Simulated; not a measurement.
# Sn3MnF10O2, r2SCAN: a self-consistent calculation at fixed positions

Program: an electronic-structure code (development build), plane waves with its own PAW datasets. The cell is a crystal's, with a point defect. It was generated, and needn't be a real material.

## Input

Lengths are in Å, energies in eV and positions fractional. Keys for the starting density, mixing and convergence are left out.

```yaml
crystal:
  lattice:
    - [4.564478, 3.254524, 0.04974]
    - [4.505268, -3.172879, -0.034824]
    - [-0.889865, -3.31632, -7.290976]
  atoms:
    - { symbol: Sn, position: [0.684032, 0.055451, 0.66422] }
    - { symbol: Sn, position: [0.307772, 0.034644, 0.331817] }
    - { symbol: Mn, position: [0.007742, 0.479174, 0.528884] }
    - { symbol: Sn, position: [0.492333, 0.503476, 0.026329] }
    - { symbol: F, position: [0.748103, 0.302622, 0.518965] }
    - { symbol: F, position: [0.272374, 0.715061, 0.522317] }
    - { symbol: F, position: [0.141301, 0.399786, 0.749517] }
    - { symbol: F, position: [0.888479, 0.650809, 0.245285] }
    - { symbol: F, position: [0.147499, 0.857585, 0.795475] }
    - { symbol: F, position: [0.337187, 0.68659, 0.18667] }
    - { symbol: F, position: [0.905435, 0.131215, 0.215186] }
    - { symbol: F, position: [0.68288, 0.274848, 0.829496] }
    - { symbol: F, position: [0.681579, 0.787, 0.881679] }
    - { symbol: F, position: [0.389472, 0.199175, 0.181957] }
    - { symbol: O, position: [0.669143, 0.806532, 0.500267] }
    - { symbol: O, position: [0.29175, 0.194255, 0.524915] }
kpoints:
  mp_grid: { grid: [4, 4, 3], shift: [0.5, 0.0, 0.0] }
magnetization:
  spin_polarized: false
scf:
  occupations: { method: gaussian, width: 0.127 }
  lower_state_search: "off"
hamiltonian:
  pseudopotentials: { kind: paw }
  xc: r2scan
total_charge: -1
basis:
  ecutwfc: 500
```

## Result

- Free energy: -31245.4536 eV per cell, -1952.8409 eV per atom (its zero depends on the PAW datasets)
- Energy extrapolated to zero smearing: -31245.3948 eV per cell
- Valence electrons: 140
- k-points at the start of the run: 24
- Spin: not polarised

Electrons near each atom are the smooth valence density's integral over a sphere (radii in Å: Sn 1.40, Mn 1.40, F 0.96, O 0.95). The spheres may overlap, only waves up to 11 Å⁻¹ are summed, and the values aren't ionic charges.

| Atom | Electrons |
|---|---|
| Sn 1 | 13.02 |
| Sn 2 | 13.73 |
| Mn 3 | 15.94 |
| Sn 4 | 12.15 |
| F 5 | 6.85 |
| F 6 | 6.71 |
| F 7 | 6.87 |
| F 8 | 6.68 |
| F 9 | 6.73 |
| F 10 | 6.77 |
| F 11 | 6.77 |
| F 12 | 6.78 |
| F 13 | 6.71 |
| F 14 | 6.97 |
| O 15 | 5.87 |
| O 16 | 5.97 |

Long-wave Fourier components of the smooth valence density, as its integral over the cell times exp(-iG·r), in electrons:

| h k l | d, Å | Re | Im |
|---|---|---|---|
| 0 0 1 | 7.245 | -21.4 | 1.03 |
| 1 0 -1 | 5.102 | -1.59 | -0.97 |
| 0 1 0 | 4.964 | -3.01 | -5.35 |
| 0 1 1 | 4.817 | -3.49 | 4.15 |
| 1 0 0 | 4.812 | -6.78 | -1.93 |
| 1 1 0 | 4.502 | -5.33 | 2.54 |
| 1 1 -1 | 4.046 | 38.7 | 1.97 |
| 1 0 -2 | 3.734 | -9.50 | 3.87 |
| 1 1 1 | 3.635 | 9.11 | 4.83 |
| 0 1 -1 | 3.624 | -7.61 | 7.78 |
| 0 0 2 | 3.623 | -1.54 | -9.22 |
| 0 1 2 | 3.456 | -32.0 | 12.3 |
| 1 0 1 | 3.409 | -28.8 | 6.66 |
| 1 -1 -1 | 3.212 | 39.4 | 9.67 |

This state isn't known to be the ground state.
